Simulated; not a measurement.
# DyO6ReBa2, PBE: a self-consistent calculation at fixed positions

Program: an electronic-structure code (development build), plane waves with its own PAW datasets. The cell is strained, with displaced atoms. It was generated, and needn't be a real material.

## Input

Lengths are in Å, energies in eV and positions fractional. Keys for the starting density, mixing and convergence are left out.

```yaml
crystal:
  lattice:
    - [0.057148, 4.19869, 4.271265]
    - [4.302549, 0.002348, 4.326065]
    - [4.296665, 4.247606, 0.008232]
  atoms:
    - { symbol: Dy, position: [0.465814, 0.510591, 0.519395] }
    - { symbol: O, position: [0.745392, 0.225374, 0.263189] }
    - { symbol: O, position: [0.192296, 0.784117, 0.267419] }
    - { symbol: O, position: [0.259466, 0.733086, 0.775039] }
    - { symbol: O, position: [0.722589, 0.269934, 0.756573] }
    - { symbol: O, position: [0.230597, 0.244936, 0.767296] }
    - { symbol: O, position: [0.732751, 0.771815, 0.236295] }
    - { symbol: Re, position: [0.994774, 0.029076, 0.964534] }
    - { symbol: Ba, position: [0.258625, 0.242491, 0.259609] }
    - { symbol: Ba, position: [0.768154, 0.757412, 0.747821] }
kpoints:
  mp_grid: { grid: [4, 4, 4], shift: [0.0, 0.5, 0.0] }
magnetization:
  spin_polarized: false
scf:
  occupations: { method: fermi_dirac }
  lower_state_search: "off"
hamiltonian:
  pseudopotentials: { kind: paw }
  xc: pbe
basis:
  ecutwfc: 420
```

## Result

- Free energy: -36782.5252 eV per cell, -3678.2525 eV per atom (its zero depends on the PAW datasets)
- Energy extrapolated to zero smearing: -36782.1584 eV per cell
- Valence electrons: 91
- k-points at the start of the run: 32
- Spin: not polarised

Electrons near each atom are the smooth valence density's integral over a sphere (radii in Å: Dy 1.40, O 0.95, Re 1.40, Ba 1.40). The spheres may overlap, only waves up to 11 Å⁻¹ are summed, and the values aren't ionic charges.

| Atom | Electrons |
|---|---|
| Dy 1 | 18.39 |
| O 2 | 5.60 |
| O 3 | 5.62 |
| O 4 | 5.67 |
| O 5 | 5.68 |
| O 6 | 5.70 |
| O 7 | 5.59 |
| Re 8 | 13.65 |
| Ba 9 | 7.35 |
| Ba 10 | 7.36 |

Long-wave Fourier components of the smooth valence density, as its integral over the cell times exp(-iG·r), in electrons:

| h k l | d, Å | Re | Im |
|---|---|---|---|
| 1 1 1 | 4.947 | -4.11 | 0.45 |
| 0 1 0 | 4.943 | -2.72 | -1.00 |
| 0 0 1 | 4.935 | -4.39 | 4.32 |
| 1 0 0 | 4.860 | -3.51 | -2.75 |
| 1 1 0 | 4.294 | 25.2 | 3.25 |
| 0 1 1 | 4.270 | 24.9 | -5.57 |
| 1 0 1 | 4.222 | 25.1 | 2.97 |
| 1 2 1 | 3.051 | 18.8 | -4.62 |
| 0 1 -1 | 3.027 | 17.9 | 1.15 |
| 1 1 2 | 3.021 | 18.3 | 2.23 |
| 1 0 -1 | 3.006 | 17.2 | 3.19 |
| 2 1 1 | 2.994 | 18.3 | -1.66 |
| 1 -1 0 | 2.984 | 18.5 | 3.68 |
| 1 2 0 | 2.600 | -6.21 | -2.99 |

This state isn't known to be the ground state.
